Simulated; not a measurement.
# SnCu2As2S6, r2SCAN: a self-consistent calculation at fixed positions

Program: an electronic-structure code (development build), plane waves with its own PAW datasets. The cell is a known structure type with other elements put in, at an estimated volume. It was generated, and needn't be a real material.

## Input

Lengths are in Å, energies in eV and positions fractional. Keys for the starting density, mixing and convergence are left out.

```yaml
crystal:
  lattice:
    - [6.458351, 0.0, 0.0]
    - [-3.229176, 5.593097, 0.0]
    - [0.0, 0.0, 6.926292]
  atoms:
    - { symbol: Sn, position: [0.0, 0.0, 0.0] }
    - { symbol: Cu, position: [0.33333, 0.66667, 0.3823] }
    - { symbol: Cu, position: [0.66667, 0.33333, 0.6177] }
    - { symbol: As, position: [0.33333, 0.66667, 0.9266] }
    - { symbol: As, position: [0.66667, 0.33333, 0.0734] }
    - { symbol: S, position: [0.2051, 0.3346, 0.7684] }
    - { symbol: S, position: [0.6654, 0.8705, 0.7684] }
    - { symbol: S, position: [0.1295, 0.7949, 0.7684] }
    - { symbol: S, position: [0.7949, 0.6654, 0.2316] }
    - { symbol: S, position: [0.3346, 0.1295, 0.2316] }
    - { symbol: S, position: [0.8705, 0.2051, 0.2316] }
kpoints:
  mp_grid: { grid: [3, 3, 3], shift: [0.0, 0.0, 0.0] }
magnetization:
  spin_polarized: false
scf:
  occupations: { method: fermi_dirac }
  lower_state_search: "off"
hamiltonian:
  pseudopotentials: { kind: paw }
  xc: r2scan
basis:
  ecutwfc: 500
```

## Result

- Free energy: -34463.1395 eV per cell, -3133.0127 eV per atom (its zero depends on the PAW datasets)
- Energy extrapolated to zero smearing: -34463.1225 eV per cell
- Valence electrons: 118
- k-points at the start of the run: 8
- Spin: not polarised

Electrons near each atom are the smooth valence density's integral over a sphere (radii in Å: Sn 1.40, Cu 1.40, As 1.40, S 1.32). The spheres may overlap, only waves up to 11 Å⁻¹ are summed, and the values aren't ionic charges.

| Atom | Electrons |
|---|---|
| Sn 1 | 12.39 |
| Cu 2 | 17.77 |
| Cu 3 | 17.77 |
| As 4 | 14.50 |
| As 5 | 14.50 |
| S 6 | 5.44 |
| S 7 | 5.44 |
| S 8 | 5.44 |
| S 9 | 5.44 |
| S 10 | 5.44 |
| S 11 | 5.44 |

Long-wave Fourier components of the smooth valence density, as its integral over the cell times exp(-iG·r), in electrons:

| h k l | d, Å | Re | Im |
|---|---|---|---|
| 0 0 1 | 6.926 | 13.8 | 0.00 |
| 0 1 0 | 5.593 | -14.5 | 0.00 |
| 1 -1 0 | 5.593 | -14.5 | 0.00 |
| 1 0 0 | 5.593 | -14.5 | 0.00 |
| 0 1 1 | 4.351 | 15.6 | 0.00 |
| 0 1 -1 | 4.351 | 8.72 | 0.00 |
| 1 -1 1 | 4.351 | 15.6 | 0.00 |
| 1 -1 -1 | 4.351 | 8.72 | 0.00 |
| 1 0 1 | 4.351 | 8.72 | 0.00 |
| 1 0 -1 | 4.351 | 15.6 | 0.00 |
| 0 0 2 | 3.463 | 5.95 | 0.00 |
| 1 -2 0 | 3.229 | 53.0 | 0.00 |
| 1 1 0 | 3.229 | 53.0 | 0.00 |
| 2 -1 0 | 3.229 | 53.0 | 0.00 |

This state isn't known to be the ground state.
